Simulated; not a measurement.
# W4TbZr, r2SCAN: a self-consistent calculation at fixed positions

Program: an electronic-structure code (development build), plane waves with its own PAW datasets. The cell is a crystal's, with a point defect. It was generated, and needn't be a real material.

## Input

Lengths are in Å, energies in eV and positions fractional. Keys for the starting density, mixing and convergence are left out.

```yaml
crystal:
  lattice:
    - [0.010294, 3.987893, 4.022856]
    - [3.891429, 0.104181, 3.92897]
    - [4.025808, 4.028386, -0.030199]
  atoms:
    - { symbol: W, position: [0.610813, 0.627755, 0.645205], spin: 1.0 }
    - { symbol: W, position: [0.117788, 0.68894, 0.572946], spin: 1.0 }
    - { symbol: W, position: [0.648597, 0.602681, 0.118362], spin: 1.0 }
    - { symbol: W, position: [0.630977, 0.082692, 0.631168], spin: 1.0 }
    - { symbol: Tb, position: [0.971809, 0.995439, 0.997734], spin: 6.0 }
    - { symbol: Zr, position: [0.245223, 0.238063, 0.280308] }
kpoints:
  mp_grid: { grid: [4, 4, 4], shift: [0.0, 0.0, 0.0] }
magnetization:
  spin_polarized: true
scf:
  occupations: { method: tetrahedron }
hamiltonian:
  pseudopotentials: { kind: paw }
  xc: r2scan
basis:
  ecutwfc: 500
```

## Result

- Free energy: -55738.9802 eV per cell, -9289.8300 eV per atom (its zero depends on the PAW datasets)
- Valence electrons: 87
- k-points at the start of the run: 36
- Spin: collinear
- Total spin moment of the cell: about 6.3 μB

Electrons near each atom are the smooth valence density's integral over a sphere (radii in Å: W 1.40, Tb 1.40, Zr 1.40). The spheres may overlap, only waves up to 11 Å⁻¹ are summed, and the values aren't ionic charges. The spin moments are the program's own, from other spheres that don't overlap.

| Atom | Electrons | Spin moment, μB |
|---|---|---|
| W 1 | 12.45 | -0.04 |
| W 2 | 12.49 | -0.03 |
| W 3 | 12.37 | -0.02 |
| W 4 | 12.61 | -0.01 |
| Tb 5 | 16.76 | 6.20 |
| Zr 6 | 9.85 | 0.03 |

Long-wave Fourier components of the smooth valence density, as its integral over the cell times exp(-iG·r), in electrons:

| h k l | d, Å | Re | Im |
|---|---|---|---|
| 0 0 1 | 4.659 | -2.03 | 5.31 |
| 1 1 1 | 4.612 | 2.41 | -4.73 |
| 1 0 0 | 4.595 | 1.25 | 9.80 |
| 0 1 0 | 4.452 | 5.08 | 10.1 |
| 1 1 0 | 3.989 | 7.64 | 1.20 |
| 1 0 1 | 3.954 | 2.35 | 3.18 |
| 0 1 1 | 3.950 | 0.11 | 1.21 |
| 1 0 -1 | 2.852 | 16.5 | 7.61 |
| 1 1 2 | 2.848 | 15.7 | 4.82 |
| 2 1 1 | 2.832 | 15.4 | 3.88 |
| 0 1 -1 | 2.785 | 14.5 | -4.87 |
| 1 2 1 | 2.763 | 15.6 | -1.51 |
| 1 -1 0 | 2.744 | 16.4 | -0.60 |
| 0 1 2 | 2.426 | 18.2 | 12.1 |

This state isn't known to be the ground state. An open f shell has many self-consistent states, and a run often ends in a higher one.
